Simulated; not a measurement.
# Cd2HgP2, a composed functional: a self-consistent calculation at fixed positions

Program: an electronic-structure code (development build), plane waves with its own PAW datasets. The cell is a crystal's, with a point defect. It was generated, and needn't be a real material.

## Input

Lengths are in Å, energies in eV and positions fractional. Keys for the starting density, mixing and convergence are left out.

```yaml
crystal:
  lattice:
    - [2.193878, 3.810375, 0.006988]
    - [-2.195907, 3.811547, 0.008916]
    - [-0.003203, 0.015253, 7.272933]
  atoms:
    - { symbol: Cd, position: [0.992, 0.968711, 0.981295] }
    - { symbol: Hg, position: [0.330952, 0.311381, 0.613362] }
    - { symbol: Cd, position: [0.666096, 0.715474, 0.375814] }
    - { symbol: P, position: [0.368354, 0.328954, 0.252571] }
    - { symbol: P, position: [0.668593, 0.67214, 0.723496] }
kpoints:
  mp_grid: { grid: [5, 5, 3], shift: [0.0, 0.0, 0.0] }
magnetization:
  spin_polarized: false
scf:
  occupations: { method: tetrahedron }
  lower_state_search: "off"
hamiltonian:
  pseudopotentials: { kind: paw }
  xc: { exchange: r2scan, correlation: pbesol }
basis:
  ecutwfc: 500
```

## Result

- Free energy: -31918.0632 eV per cell, -6383.6126 eV per atom (its zero depends on the PAW datasets)
- Valence electrons: 70
- k-points at the start of the run: 38
- Spin: not polarised

Electrons near each atom are the smooth valence density's integral over a sphere (radii in Å: Cd 1.40, Hg 1.40, P 1.39). The spheres may overlap, only waves up to 11 Å⁻¹ are summed, and the values aren't ionic charges.

| Atom | Electrons |
|---|---|
| Cd 1 | 18.39 |
| Hg 2 | 18.65 |
| Cd 3 | 18.79 |
| P 4 | 4.44 |
| P 5 | 4.48 |

Long-wave Fourier components of the smooth valence density, as its integral over the cell times exp(-iG·r), in electrons:

| h k l | d, Å | Re | Im |
|---|---|---|---|
| 0 0 1 | 7.273 | -9.39 | 1.02 |
| 1 1 0 | 3.811 | -8.03 | 5.12 |
| 0 1 0 | 3.805 | 3.58 | 4.36 |
| 1 0 0 | 3.803 | -2.79 | 1.58 |
| 0 0 2 | 3.636 | 11.8 | 3.59 |
| 1 1 1 | 3.381 | 17.9 | 5.75 |
| 0 1 1 | 3.375 | 34.2 | 2.58 |
| 1 0 1 | 3.372 | 37.5 | 3.48 |
| 1 1 -1 | 3.370 | 38.3 | -0.35 |
| 1 0 -1 | 3.368 | 11.8 | -2.31 |
| 0 1 -1 | 3.367 | 6.41 | 1.54 |
| 1 1 2 | 2.636 | 27.2 | 4.74 |
| 0 1 2 | 2.633 | -10.1 | 5.49 |
| 1 0 2 | 2.630 | -7.48 | 1.39 |

This state isn't known to be the ground state.
